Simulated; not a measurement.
# Ce2N2, PBE +U: a self-consistent calculation at fixed positions

Program: an electronic-structure code (development build), plane waves with its own PAW datasets. The cell is a known structure type with other elements put in, at an estimated volume. It was generated, and needn't be a real material.

## Input

Lengths are in Å, energies in eV and positions fractional. Keys for the starting density, mixing and convergence are left out.

```yaml
crystal:
  lattice:
    - [4.98000477, 2.49000238, 2.49000238]
    - [2.49000238, 4.98000477, 2.49000238]
    - [2.49000238, 2.49000238, 4.98000477]
  atoms:
    - { symbol: Ce, position: [0.0, 0.0, 0.0], spin: 1.0 }
    - { symbol: Ce, position: [0.5, 0.5, 0.5], spin: 1.0 }
    - { symbol: "N", position: [0.25, 0.25, 0.25] }
    - { symbol: "N", position: [0.75, 0.75, 0.75] }
kpoints:
  mp_grid: { grid: [6, 6, 6], shift: [0.5, 0.5, 0.5] }
magnetization:
  spin_polarized: true
scf:
  occupations: { method: fermi_dirac }
hamiltonian:
  pseudopotentials: { kind: paw }
  xc: pbe
  hubbard:
    projectors: all-electron-ortho-atomic
    sites: [{ species: Ce, l: f, u_eff: 2.54 }]
basis:
  ecutwfc: 420
```

## Result

- Free energy: -13923.0640 eV per cell, -3480.7660 eV per atom (its zero depends on the PAW datasets)
- Energy extrapolated to zero smearing: -13923.0175 eV per cell
- Valence electrons: 34
- k-points at the start of the run: 28
- Spin: collinear
- Total spin moment of the cell: about 1.5 μB

Electrons near each atom are the smooth valence density's integral over a sphere (radii in Å: Ce 1.40, N 1.02). The spheres may overlap, only waves up to 11 Å⁻¹ are summed, and the values aren't ionic charges. The spin moments are the program's own, from other spheres that don't overlap.

| Atom | Electrons | Spin moment, μB |
|---|---|---|
| Ce 1 | 9.49 | 0.62 |
| Ce 2 | 9.49 | 0.62 |
| N 3 | 4.87 | -0.02 |
| N 4 | 4.87 | -0.02 |

Long-wave Fourier components of the smooth valence density, as its integral over the cell times exp(-iG·r), in electrons:

| h k l | d, Å | Re | Im |
|---|---|---|---|
| 0 1 1 | 2.875 | 1.72 | 0.00 |
| 1 0 1 | 2.875 | 1.72 | 0.00 |
| 1 1 0 | 2.875 | 1.72 | 0.00 |
| 2 2 2 | 2.875 | 1.73 | 0.00 |
| 1 1 2 | 2.490 | 12.1 | 0.00 |
| 1 2 1 | 2.490 | 12.1 | 0.00 |
| 2 1 1 | 2.490 | 12.1 | 0.00 |
| 1 -1 0 | 1.761 | 4.38 | 0.00 |
| 0 1 -1 | 1.761 | 4.38 | 0.00 |
| 1 0 -1 | 1.761 | 4.38 | 0.00 |
| 2 3 3 | 1.761 | 4.38 | 0.00 |
| 3 3 2 | 1.761 | 4.38 | 0.00 |
| 3 2 3 | 1.761 | 4.38 | 0.00 |
| 0 0 2 | 1.502 | -2.38 | 0.00 |

This state isn't known to be the ground state. An open f shell has many self-consistent states, and a run often ends in a higher one.
